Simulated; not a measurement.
# CdTiB3, r2SCAN: a self-consistent calculation at fixed positions

Program: an electronic-structure code (development build), plane waves with its own PAW datasets. The cell is a slab in vacuum. It was generated, and needn't be a real material.

## Input

Lengths are in Å, energies in eV and positions fractional. Keys for the starting density, mixing and convergence are left out.

```yaml
crystal:
  lattice:
    - [3.583974, 0.0, 0.0]
    - [-0.000391, -5.06751, 0.0]
    - [0.0, 0.0, 18.43493981]
  atoms:
    - { symbol: Cd, position: [0.993992, 0.134531, 0.46108097] }
    - { symbol: Ti, position: [0.500317, 0.656789, 0.46661514] }
    - { symbol: B, position: [0.021899, 0.884273, 0.53891903] }
    - { symbol: B, position: [0.511756, 0.116098, 0.4635268] }
    - { symbol: B, position: [0.97548, 0.404559, 0.53607575] }
kpoints:
  mp_grid: { grid: [5, 4, 1], shift: [0.0, 0.0, 0.0] }
magnetization:
  spin_polarized: false
scf:
  occupations: { method: fermi_dirac, width: 0.0147 }
  lower_state_search: "off"
hamiltonian:
  pseudopotentials: { kind: paw }
  xc: r2scan
efield:
  axis: 3
  dipole_correction: true
  amplitude: -0.103
basis:
  ecutwfc: 500
```

## Result

- Free energy: -11228.0673 eV per cell, -2245.6135 eV per atom (its zero depends on the PAW datasets)
- Energy extrapolated to zero smearing: -11228.0641 eV per cell
- Valence electrons: 41
- k-points at the start of the run: 11
- Spin: not polarised

Electrons near each atom are the smooth valence density's integral over a sphere (radii in Å: Cd 1.40, Ti 1.40, B 1.15). The spheres may overlap, only waves up to 11 Å⁻¹ are summed, and the values aren't ionic charges.

| Atom | Electrons |
|---|---|
| Cd 1 | 20.19 |
| Ti 2 | 10.71 |
| B 3 | 2.52 |
| B 4 | 3.61 |
| B 5 | 2.48 |

Long-wave Fourier components of the smooth valence density, as its integral over the cell times exp(-iG·r), in electrons:

| h k l | d, Å | Re | Im |
|---|---|---|---|
| 0 0 1 | 18.435 | -39.2 | -6.46 |
| 0 0 2 | 9.217 | 34.4 | 12.1 |
| 0 0 3 | 6.145 | -27.4 | -16.4 |
| 0 1 0 | 5.067 | 7.50 | -5.96 |
| 0 1 1 | 4.886 | -9.04 | 3.56 |
| 0 1 -1 | 4.886 | -5.24 | 7.74 |
| 0 0 4 | 4.609 | 19.4 | 19.1 |
| 0 1 2 | 4.441 | 9.65 | -0.91 |
| 0 1 -2 | 4.441 | 2.60 | -8.67 |
| 0 1 3 | 3.910 | -9.27 | -1.63 |
| 0 1 -3 | 3.910 | 0.01 | 8.68 |
| 0 0 5 | 3.687 | -11.5 | -20.0 |
| 1 0 0 | 3.584 | 8.06 | 0.74 |
| 1 0 1 | 3.518 | -7.50 | -1.56 |

This state isn't known to be the ground state.
